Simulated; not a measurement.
# F6CdTi, PBE0: a self-consistent calculation at fixed positions

Program: an electronic-structure code (development build), plane waves with its own PAW datasets. The cell is strained, with displaced atoms. It was generated, and needn't be a real material.

## Input

Lengths are in Å, energies in eV and positions fractional. Keys for the starting density, mixing and convergence are left out.

```yaml
crystal:
  lattice:
    - [5.431038, 0.091703, 0.073934]
    - [-2.636101, 4.471299, -0.010378]
    - [-2.623802, 1.486958, 4.775593]
  atoms:
    - { symbol: F, position: [0.38239, 0.986333, 0.209253] }
    - { symbol: F, position: [0.097934, 0.224458, 0.206853] }
    - { symbol: F, position: [0.782159, 0.599253, 0.197413] }
    - { symbol: F, position: [0.562819, 0.048232, 0.761431] }
    - { symbol: F, position: [0.958849, 0.789769, 0.780064] }
    - { symbol: F, position: [0.231708, 0.388829, 0.786171] }
    - { symbol: Cd, position: [0.003518, 0.005896, 0.956105] }
    - { symbol: Ti, position: [0.555718, 0.520165, 0.482445] }
kpoints:
  mp_grid: { grid: [2, 3, 2], shift: [0, 0, 0] }
magnetization:
  spin_polarized: false
scf:
  occupations: { method: fermi_dirac }
hamiltonian:
  pseudopotentials: { kind: paw }
  xc: pbe0
basis:
  ecutwfc: 420
```

## Result

The hybrid ran on the mesh above. Its free energy and density were then corrected to a 4×4×4 mesh, by adding the change that a PBE run showed between the two meshes.

- Free energy: -15600.3855 eV per cell, -1950.0482 eV per atom (its zero depends on the PAW datasets)
- Valence electrons: 74
- k-points at the start of the run: 8
- Spin: not polarised

Electrons near each atom are the smooth valence density's integral over a sphere (radii in Å: F 0.96, Cd 1.40, Ti 1.40). The spheres may overlap, only waves up to 11 Å⁻¹ are summed, and the values aren't ionic charges.

| Atom | Electrons |
|---|---|
| F 1 | 6.73 |
| F 2 | 6.71 |
| F 3 | 6.69 |
| F 4 | 6.64 |
| F 5 | 6.90 |
| F 6 | 6.80 |
| Cd 7 | 20.52 |
| Ti 8 | 9.85 |

Long-wave Fourier components of the smooth valence density, as the integral over the cell of the density times exp(-iG·r), in electrons:

| h k l | d, Å | Re | Im |
|---|---|---|---|
| 0 0 1 | 4.802 | 15.6 | 3.99 |
| 1 0 0 | 4.528 | 10.8 | -1.47 |
| 1 -1 -1 | 4.346 | 14.3 | -1.04 |
| 0 1 0 | 4.295 | 12.5 | -1.46 |
| 1 0 -1 | 3.898 | 23.0 | -8.30 |
| 1 -1 0 | 3.897 | 25.3 | -6.17 |
| 0 1 1 | 3.844 | 20.6 | 3.77 |
| 1 0 1 | 2.905 | 20.8 | 0.26 |
| 1 -1 -2 | 2.808 | 18.8 | -6.53 |
| 0 1 -1 | 2.801 | 20.2 | -6.17 |
| 2 -1 -1 | 2.714 | 7.00 | -9.08 |
| 1 1 0 | 2.671 | 0.80 | -3.48 |
| 1 -2 -1 | 2.595 | 2.97 | -1.79 |
| 1 -1 1 | 2.458 | 2.50 | 1.71 |

This state isn't known to be the ground state.
